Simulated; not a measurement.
# F5ReK2, a composed functional: a self-consistent calculation at fixed positions

Program: an electronic-structure code (development build), plane waves with its own PAW datasets. The cell is a crystal's, with a point defect. It was generated, and needn't be a real material.

## Input

Lengths are in Å, energies in eV and positions fractional. Keys for the starting density, mixing and convergence are left out.

```yaml
crystal:
  lattice:
    - [2.840411, 5.042299, -0.033096]
    - [-2.864725, 5.056336, -0.030522]
    - [-0.002019, -0.028808, 4.348936]
  atoms:
    - { symbol: F, position: [0.170144, 0.68758, 0.79062] }
    - { symbol: F, position: [0.152108, 0.153385, 0.792403] }
    - { symbol: F, position: [0.685338, 0.140888, 0.754967] }
    - { symbol: F, position: [0.856803, 0.310894, 0.199471] }
    - { symbol: F, position: [0.291937, 0.864019, 0.227475] }
    - { symbol: Re, position: [0.998634, 0.008757, 0.995562] }
    - { symbol: K, position: [0.321102, 0.346058, 0.294609] }
    - { symbol: K, position: [0.68242, 0.65768, 0.692298] }
kpoints:
  mp_grid: { grid: [4, 4, 4], shift: [0.5, 0.5, 0.0] }
magnetization:
  spin_polarized: false
scf:
  occupations: { method: fermi_dirac, width: 0.0187 }
  lower_state_search: "off"
hamiltonian:
  pseudopotentials: { kind: paw }
  xc: { exchange: r2scan, correlation: pbe }
basis:
  ecutwfc: 500
```

## Result

- Free energy: -18012.8652 eV per cell, -2251.6081 eV per atom (its zero depends on the PAW datasets)
- Energy extrapolated to zero smearing: -18012.8647 eV per cell
- Valence electrons: 68
- k-points at the start of the run: 32
- Spin: not polarised

Electrons near each atom are the smooth valence density's integral over a sphere (radii in Å: F 0.96, Re 1.40, K 1.40). The spheres may overlap, only waves up to 11 Å⁻¹ are summed, and the values aren't ionic charges.

| Atom | Electrons |
|---|---|
| F 1 | 6.87 |
| F 2 | 6.93 |
| F 3 | 6.83 |
| F 4 | 6.94 |
| F 5 | 6.92 |
| Re 6 | 15.86 |
| K 7 | 7.84 |
| K 8 | 7.83 |

Long-wave Fourier components of the smooth valence density, as its integral over the cell times exp(-iG·r), in electrons:

| h k l | d, Å | Re | Im |
|---|---|---|---|
| 1 1 0 | 5.049 | 16.2 | -6.60 |
| 0 1 0 | 4.978 | 11.1 | -6.08 |
| 1 0 0 | 4.957 | 12.4 | -6.06 |
| 0 0 1 | 4.349 | 13.0 | 6.31 |
| 1 1 -1 | 3.316 | 17.1 | -0.84 |
| 0 1 -1 | 3.284 | 16.4 | -5.32 |
| 1 0 -1 | 3.281 | 19.0 | -4.13 |
| 1 1 1 | 3.274 | 7.70 | -4.10 |
| 0 1 1 | 3.266 | 5.64 | 1.32 |
| 1 0 1 | 3.257 | 6.33 | -0.04 |
| 1 2 0 | 2.905 | 12.7 | -1.17 |
| 2 1 0 | 2.893 | 12.6 | -5.05 |
| 1 -1 0 | 2.853 | 2.12 | 0.66 |
| 2 2 0 | 2.525 | -9.36 | 2.99 |

This state isn't known to be the ground state.
